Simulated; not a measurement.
# Br2O2Sc2, r2SCAN: a self-consistent calculation at fixed positions

Program: an electronic-structure code (development build), plane waves with its own PAW datasets. The cell is strained, with displaced atoms. It was generated, and needn't be a real material.

## Input

Lengths are in Å, energies in eV and positions fractional. Keys for the starting density, mixing and convergence are left out.

```yaml
crystal:
  lattice:
    - [3.579338, 0.005179, -0.009333]
    - [0.005768, 4.040058, -0.003707]
    - [-0.022868, -0.008157, 8.765655]
  atoms:
    - { symbol: Br, position: [0.231374, 0.249385, 0.16164] }
    - { symbol: Br, position: [0.741893, 0.748255, 0.829761] }
    - { symbol: O, position: [0.769445, 0.749413, 0.464062] }
    - { symbol: O, position: [0.241772, 0.258945, 0.536221] }
    - { symbol: Sc, position: [0.760135, 0.234939, 0.386363] }
    - { symbol: Sc, position: [0.241376, 0.753372, 0.613552] }
kpoints:
  mp_grid: { grid: [5, 5, 2], shift: [0.5, 0.5, 0.5] }
magnetization:
  spin_polarized: false
scf:
  occupations: { method: fermi_dirac, width: 0.0288 }
  lower_state_search: "off"
hamiltonian:
  pseudopotentials: { kind: paw }
  xc: r2scan
basis:
  ecutwfc: 500
```

## Result

- Free energy: -11016.9697 eV per cell, -1836.1616 eV per atom (its zero depends on the PAW datasets)
- Energy extrapolated to zero smearing: -11016.9697 eV per cell
- Valence electrons: 48
- k-points at the start of the run: 25
- Spin: not polarised

Electrons near each atom are the smooth valence density's integral over a sphere (radii in Å: Br 1.40, O 0.95, Sc 1.40). The spheres may overlap, only waves up to 11 Å⁻¹ are summed, and the values aren't ionic charges.

| Atom | Electrons |
|---|---|
| Br 1 | 6.15 |
| Br 2 | 6.17 |
| O 3 | 5.74 |
| O 4 | 5.74 |
| Sc 5 | 9.65 |
| Sc 6 | 9.69 |

Long-wave Fourier components of the smooth valence density, as the integral over the cell of the density times exp(-iG·r), in electrons:

| h k l | d, Å | Re | Im |
|---|---|---|---|
| 0 0 1 | 8.766 | -20.1 | 0.17 |
| 0 0 2 | 4.383 | 7.31 | -0.29 |
| 0 1 0 | 4.040 | 0.54 | 0.05 |
| 0 1 -1 | 3.672 | 13.6 | 0.23 |
| 0 1 1 | 3.667 | -14.2 | -0.68 |
| 1 0 0 | 3.579 | 1.98 | -0.01 |
| 1 0 -1 | 3.320 | -6.28 | 0.52 |
| 1 0 1 | 3.308 | 3.68 | -0.75 |
| 0 1 -2 | 2.973 | -3.58 | -0.76 |
| 0 1 2 | 2.968 | 3.35 | 0.28 |
| 0 0 3 | 2.922 | -5.91 | -0.42 |
| 1 0 -2 | 2.779 | 20.3 | -0.09 |
| 1 0 2 | 2.765 | -18.7 | -0.42 |
| 1 1 0 | 2.683 | -1.60 | 0.47 |

This state isn't known to be the ground state.
